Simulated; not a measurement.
# Pb2V4O8, PBE +U: a self-consistent calculation at fixed positions

Program: an electronic-structure code (development build), plane waves with its own PAW datasets. The cell is a known structure type with other elements put in, at an estimated volume, with no exact symmetry. It was generated, and needn't be a real material.

## Input

Lengths are in Å, energies in eV and positions fractional. Keys for the starting density, mixing and convergence are left out.

```yaml
crystal:
  lattice:
    - [2.78119089, 0.0, 4.37163011]
    - [0.0, 8.32076882, 0.0]
    - [-2.40133598, 0.0, 4.37163011]
  atoms:
    - { symbol: Pb, position: [0.9401, 0.75, 0.0297] }
    - { symbol: Pb, position: [0.0598, 0.25, 0.9698] }
    - { symbol: V, position: [0.6547, 0.9454, 0.6402], spin: 2.0 }
    - { symbol: V, position: [0.3417, 0.0537, 0.2965], spin: 2.0 }
    - { symbol: V, position: [0.3425, 0.4456, 0.2966], spin: 2.0 }
    - { symbol: V, position: [0.656, 0.5538, 0.6385], spin: 2.0 }
    - { symbol: O, position: [0.6183, 0.9432, 0.0032] }
    - { symbol: O, position: [0.6196, 0.5554, 0.0022] }
    - { symbol: O, position: [0.9988, 0.0001, 0.3593] }
    - { symbol: O, position: [0.9995, 0.4988, 0.3591] }
    - { symbol: O, position: [0.3812, 0.0561, 0.6219] }
    - { symbol: O, position: [0.3892, 0.4425, 0.6146] }
    - { symbol: O, position: [0.3705, 0.2505, 0.1625] }
    - { symbol: O, position: [0.631, 0.7502, 0.5313] }
kpoints:
  mp_grid: { grid: [4, 2, 4], shift: [0.0, 0.0, 0.0] }
magnetization:
  spin_polarized: true
scf:
  occupations: { method: cold, width: 0.0133 }
hamiltonian:
  pseudopotentials: { kind: paw }
  xc: pbe
  hubbard:
    projectors: all-electron-ortho-atomic
    sites: [{ species: V, l: d, u_eff: 4.48 }]
basis:
  ecutwfc: 420
```

## Result

- Free energy: -39988.0003 eV per cell, -2856.2857 eV per atom (its zero depends on the PAW datasets)
- Energy extrapolated to zero smearing: -39988.0003 eV per cell
- Valence electrons: 128
- k-points at the start of the run: 20
- Spin: collinear
- Total spin moment of the cell: about 8.0 μB

Electrons near each atom are the smooth valence density's integral over a sphere (radii in Å: Pb 1.40, V 1.40, O 0.95). The spheres may overlap, only waves up to 11 Å⁻¹ are summed, and the values aren't ionic charges. The spin moments are the program's own, from other spheres that don't overlap.

| Atom | Electrons | Spin moment, μB |
|---|---|---|
| Pb 1 | 11.96 | 0.02 |
| Pb 2 | 11.96 | 0.02 |
| V 3 | 14.81 | 1.29 |
| V 4 | 14.76 | 1.29 |
| V 5 | 14.85 | 1.28 |
| V 6 | 14.84 | 1.29 |
| O 7 | 5.93 | 0.01 |
| O 8 | 5.93 | 0.01 |
| O 9 | 5.94 | -0.02 |
| O 10 | 5.94 | -0.02 |
| O 11 | 5.94 | 0.01 |
| O 12 | 5.96 | 0.00 |
| O 13 | 5.94 | -0.01 |
| O 14 | 5.94 | -0.01 |

Long-wave Fourier components of the smooth valence density, as its integral over the cell times exp(-iG·r), in electrons:

| h k l | d, Å | Re | Im |
|---|---|---|---|
| 0 1 0 | 8.321 | -0.02 | -0.08 |
| 1 0 0 | 4.542 | -16.5 | 0.13 |
| 0 0 1 | 4.373 | -5.59 | -8.53 |
| 1 0 1 | 4.372 | -5.23 | -8.51 |
| 0 2 0 | 4.160 | 27.6 | 0.41 |
| 1 1 0 | 3.987 | -29.9 | -0.30 |
| 1 -1 0 | 3.987 | 30.2 | -0.28 |
| 0 1 1 | 3.871 | -10.4 | -3.55 |
| 0 1 -1 | 3.871 | 10.8 | -3.95 |
| 1 1 1 | 3.870 | 10.6 | 3.91 |
| 1 -1 1 | 3.870 | -10.6 | -3.94 |
| 1 2 0 | 3.068 | -23.6 | -0.24 |
| 1 -2 0 | 3.068 | -23.5 | 0.35 |
| 0 2 1 | 3.014 | -28.6 | -2.13 |

This state isn't known to be the ground state.
